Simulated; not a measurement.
# Br6Y2, r2SCAN with spin-orbit coupling: a self-consistent calculation at fixed positions

Program: an electronic-structure code (development build), plane waves with its own PAW datasets. The cell is a known structure type with other elements put in, at an estimated volume. It was generated, and needn't be a real material.

## Input

Lengths are in Å, energies in eV and positions fractional. Keys for the starting density, mixing and convergence are left out.

```yaml
crystal:
  lattice:
    - [6.921034, 0.0, 0.0]
    - [-3.460517, 5.993798, 0.0]
    - [-3.460517, 1.997933, 6.434388]
  atoms:
    - { symbol: Br, position: [0.07123, 0.58246, 0.24936] }
    - { symbol: Br, position: [0.41754, 0.23941, 0.24936] }
    - { symbol: Br, position: [0.76059, 0.92877, 0.24936] }
    - { symbol: Br, position: [0.92877, 0.41754, 0.75064] }
    - { symbol: Br, position: [0.58246, 0.76059, 0.75064] }
    - { symbol: Br, position: [0.23941, 0.07123, 0.75064] }
    - { symbol: "Y", position: [0.16627, 0.83373, 0.49881] }
    - { symbol: "Y", position: [0.83373, 0.16627, 0.50119] }
kpoints:
  mp_grid: { grid: [3, 3, 3], shift: [0.0, 0.0, 0.5] }
magnetization:
  noncollinear: true
  spin_orbit: true
scf:
  occupations: { method: fermi_dirac }
hamiltonian:
  pseudopotentials: { kind: paw_fr }
  xc: r2scan
basis:
  ecutwfc: 500
```

## Result

- Free energy: -24463.8586 eV per cell, -3057.9823 eV per atom (its zero depends on the PAW datasets)
- Energy extrapolated to zero smearing: -24463.8586 eV per cell
- Valence electrons: 64
- k-points at the start of the run: 6
- Spin: spinor wavefunctions, with every site's spin moment under 0.01 μB

Electrons near each atom are the smooth valence density's integral over a sphere (radii in Å: Br 1.40, Y 1.40). The spheres may overlap, only waves up to 11 Å⁻¹ are summed, and the values aren't ionic charges.

| Atom | Electrons |
|---|---|
| Br 1 | 6.15 |
| Br 2 | 6.15 |
| Br 3 | 6.15 |
| Br 4 | 6.15 |
| Br 5 | 6.15 |
| Br 6 | 6.15 |
| Y 7 | 8.77 |
| Y 8 | 8.77 |

Long-wave Fourier components of the smooth valence density, as its integral over the cell times exp(-iG·r), in electrons:

| h k l | d, Å | Re | Im |
|---|---|---|---|
| 0 0 1 | 6.434 | -17.5 | 0.00 |
| 1 0 0 | 5.724 | 9.47 | 0.00 |
| 1 -1 -1 | 5.724 | 9.47 | 0.00 |
| 0 1 0 | 5.724 | 9.47 | 0.00 |
| 1 0 -1 | 5.092 | -8.50 | 0.00 |
| 0 1 1 | 5.092 | -8.50 | 0.00 |
| 1 -1 0 | 5.092 | -8.50 | 0.00 |
| 1 0 1 | 3.759 | -5.92 | 0.00 |
| 1 -1 -2 | 3.759 | -5.92 | 0.00 |
| 0 1 -1 | 3.759 | -5.92 | 0.00 |
| 1 1 0 | 3.461 | 1.16 | 0.00 |
| 2 -1 -1 | 3.461 | 1.16 | 0.00 |
| 1 -2 -1 | 3.461 | 1.16 | 0.00 |
| 0 1 2 | 3.246 | 4.80 | 0.00 |

This state isn't known to be the ground state.
